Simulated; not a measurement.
# Al2K, a composed functional: a self-consistent calculation at fixed positions

Program: an electronic-structure code (development build), plane waves with its own PAW datasets. The cell is a known structure type with other elements put in, then strained and with its atoms displaced. It was generated, and needn't be a real material.

## Input

Lengths are in Å, energies in eV and positions fractional. Keys for the starting density, mixing and convergence are left out.

```yaml
crystal:
  lattice:
    - [4.627273, 0.034946, 0.04735]
    - [-2.283372, 3.945564, -0.132694]
    - [0.044911, -0.119401, 4.302012]
  atoms:
    - { symbol: Al, position: [0.338821, 0.653998, 0.516326] }
    - { symbol: Al, position: [0.69274, 0.332695, 0.531946] }
    - { symbol: K, position: [0.991312, 0.015954, 0.008295] }
kpoints:
  mp_grid: { grid: [5, 5, 4], shift: [0.0, 0.0, 0.5] }
magnetization:
  spin_polarized: false
scf:
  occupations: { method: fermi_dirac }
  lower_state_search: "off"
hamiltonian:
  pseudopotentials: { kind: paw }
  xc: { exchange: { b88: 0.41, pbe: 0.59 }, correlation: vwn5 }
basis:
  ecutwfc: 420
```

## Result

- Free energy: -2663.2188 eV per cell, -887.7396 eV per atom (its zero depends on the PAW datasets)
- Energy extrapolated to zero smearing: -2663.1954 eV per cell
- Valence electrons: 15
- k-points at the start of the run: 50
- Spin: not polarised

Electrons near each atom are the smooth valence density's integral over a sphere (radii in Å: Al 1.40, K 1.40). The spheres may overlap, only waves up to 11 Å⁻¹ are summed, and the values aren't ionic charges.

| Atom | Electrons |
|---|---|
| Al 1 | 2.04 |
| Al 2 | 2.04 |
| K 3 | 7.92 |

Long-wave Fourier components of the smooth valence density, as its integral over the cell times exp(-iG·r), in electrons:

| h k l | d, Å | Re | Im |
|---|---|---|---|
| 0 0 1 | 4.296 | 3.62 | 0.11 |
| 1 0 0 | 4.022 | 5.16 | 0.45 |
| 1 -1 0 | 3.966 | 4.89 | 1.14 |
| 0 1 0 | 3.958 | 4.90 | -0.68 |
| 0 1 -1 | 2.995 | 5.58 | -0.13 |
| 1 -1 1 | 2.984 | 5.60 | 0.32 |
| 1 0 -1 | 2.951 | 5.47 | 0.55 |
| 1 0 1 | 2.922 | 5.34 | -0.10 |
| 1 -1 -1 | 2.850 | 5.18 | 0.98 |
| 0 1 1 | 2.834 | 5.25 | -0.78 |
| 2 -1 0 | 2.313 | 3.51 | 0.82 |
| 1 1 0 | 2.308 | 3.57 | -0.16 |
| 1 -2 0 | 2.276 | 3.41 | 0.96 |
| 0 0 2 | 2.148 | 3.53 | -0.41 |

This state isn't known to be the ground state.
